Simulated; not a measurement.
# LaSe, r2SCAN: a self-consistent calculation at fixed positions

Program: an electronic-structure code (development build), plane waves with its own PAW datasets. The cell is a known structure type with other elements put in, then strained and with its atoms displaced. It was generated, and needn't be a real material.

## Input

Lengths are in Å, energies in eV and positions fractional. Keys for the starting density, mixing and convergence are left out.

```yaml
crystal:
  lattice:
    - [-0.018329, 3.086382, 3.059719]
    - [3.072878, -0.020963, 3.062353]
    - [3.06252, 3.078659, -0.010605]
  atoms:
    - { symbol: La, position: [0.062327, 0.011698, 0.957327] }
    - { symbol: Se, position: [0.528097, 0.444962, 0.505549] }
kpoints:
  mp_grid: { grid: [5, 5, 5], shift: [0.5, 0.5, 0.5] }
magnetization:
  spin_polarized: false
scf:
  occupations: { method: methfessel_paxton, width: 0.0168 }
  lower_state_search: "off"
hamiltonian:
  pseudopotentials: { kind: paw }
  xc: r2scan
basis:
  ecutwfc: 500
```

## Result

- Free energy: -11747.0064 eV per cell, -5873.5032 eV per atom (its zero depends on the PAW datasets)
- Energy extrapolated to zero smearing: -11747.0064 eV per cell
- Valence electrons: 27
- k-points at the start of the run: 63
- Spin: not polarised

Electrons near each atom are the smooth valence density's integral over a sphere (radii in Å: La 1.40, Se 1.40). The spheres may overlap, only waves up to 11 Å⁻¹ are summed, and the values aren't ionic charges.

| Atom | Electrons |
|---|---|
| La 1 | 8.22 |
| Se 2 | 15.23 |

Long-wave Fourier components of the smooth valence density, as the integral over the cell of the density times exp(-iG·r), in electrons:

| h k l | d, Å | Re | Im |
|---|---|---|---|
| 0 1 0 | 3.568 | -6.26 | -4.51 |
| 1 0 0 | 3.564 | -7.18 | 0.15 |
| 0 0 1 | 3.552 | -7.14 | 1.79 |
| 1 1 1 | 3.536 | -6.95 | -2.63 |
| 1 0 1 | 3.093 | 15.1 | -2.86 |
| 0 1 1 | 3.077 | 14.7 | 4.20 |
| 1 1 0 | 3.066 | 14.6 | 0.03 |
| 1 -1 0 | 2.192 | 9.21 | -4.86 |
| 0 1 -1 | 2.182 | 9.64 | 2.52 |
| 1 0 -1 | 2.175 | 9.82 | -2.33 |
| 2 1 1 | 2.173 | 9.98 | -1.38 |
| 1 1 2 | 2.171 | 10.3 | 0.97 |
| 1 2 1 | 2.169 | 9.26 | 3.40 |
| 1 -1 1 | 1.869 | -5.03 | 3.77 |

This state isn't known to be the ground state.
